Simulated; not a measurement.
# Pt6Eu2P2, PBE: a self-consistent calculation at fixed positions

Program: an electronic-structure code (development build), plane waves with its own PAW datasets. The cell is strained, with displaced atoms. It was generated, and needn't be a real material.

## Input

Lengths are in Å, energies in eV and positions fractional. Keys for the starting density, mixing and convergence are left out.

```yaml
crystal:
  lattice:
    - [5.795769, -0.018802, -0.019154]
    - [-0.018802, 5.790677, -0.013672]
    - [-0.018074, -0.012902, 5.529583]
  atoms:
    - { symbol: Pt, position: [0.013681, 0.534778, 0.115001] }
    - { symbol: Pt, position: [0.493754, 0.986772, 0.875522] }
    - { symbol: Pt, position: [0.257034, 0.236658, 0.473536] }
    - { symbol: Pt, position: [0.291726, 0.742377, 0.485868] }
    - { symbol: Pt, position: [0.725023, 0.759188, 0.506131] }
    - { symbol: Pt, position: [0.7414, 0.226611, 0.48935] }
    - { symbol: Eu, position: [0.007939, 0.002581, 0.996302] }
    - { symbol: Eu, position: [0.497926, 0.487899, 0.989796] }
    - { symbol: P, position: [0.012538, 0.490497, 0.706979] }
    - { symbol: P, position: [0.507233, 0.994964, 0.277399] }
kpoints:
  mp_grid: { grid: [3, 3, 3], shift: [0.5, 0.0, 0.5] }
magnetization:
  spin_polarized: false
scf:
  occupations: { method: fermi_dirac }
  lower_state_search: "off"
hamiltonian:
  pseudopotentials: { kind: paw }
  xc: pbe
basis:
  ecutwfc: 420
```

## Result

- Free energy: -94177.6797 eV per cell, -9417.7680 eV per atom (its zero depends on the PAW datasets)
- Energy extrapolated to zero smearing: -94176.7816 eV per cell
- Valence electrons: 152
- k-points at the start of the run: 14
- Spin: not polarised

Electrons near each atom are the smooth valence density's integral over a sphere (radii in Å: Pt 1.40, Eu 1.40, P 1.39). The spheres may overlap, only waves up to 11 Å⁻¹ are summed, and the values aren't ionic charges.

| Atom | Electrons |
|---|---|
| Pt 1 | 17.12 |
| Pt 2 | 17.21 |
| Pt 3 | 17.08 |
| Pt 4 | 17.20 |
| Pt 5 | 17.17 |
| Pt 6 | 17.11 |
| Eu 7 | 14.76 |
| Eu 8 | 14.75 |
| P 9 | 5.02 |
| P 10 | 5.93 |

Long-wave Fourier components of the smooth valence density, as its integral over the cell times exp(-iG·r), in electrons:

| h k l | d, Å | Re | Im |
|---|---|---|---|
| 1 0 0 | 5.796 | -8.06 | -2.65 |
| 0 1 0 | 5.790 | 4.09 | 3.45 |
| 0 0 1 | 5.529 | -12.5 | -2.56 |
| 1 -1 0 | 4.110 | -8.26 | 4.80 |
| 1 1 0 | 4.083 | -8.49 | 0.75 |
| 1 0 -1 | 4.014 | 10.2 | 10.5 |
| 0 1 -1 | 4.008 | -2.26 | -10.3 |
| 0 1 1 | 3.990 | -4.23 | 13.6 |
| 1 0 1 | 3.988 | 4.10 | -15.4 |
| 1 -1 -1 | 3.300 | 5.61 | -8.30 |
| 1 1 -1 | 3.297 | 1.85 | 3.80 |
| 1 -1 1 | 3.296 | 2.78 | -6.92 |
| 1 1 1 | 3.272 | 8.16 | 3.47 |
| 2 0 0 | 2.898 | 2.59 | -0.25 |

This state isn't known to be the ground state.
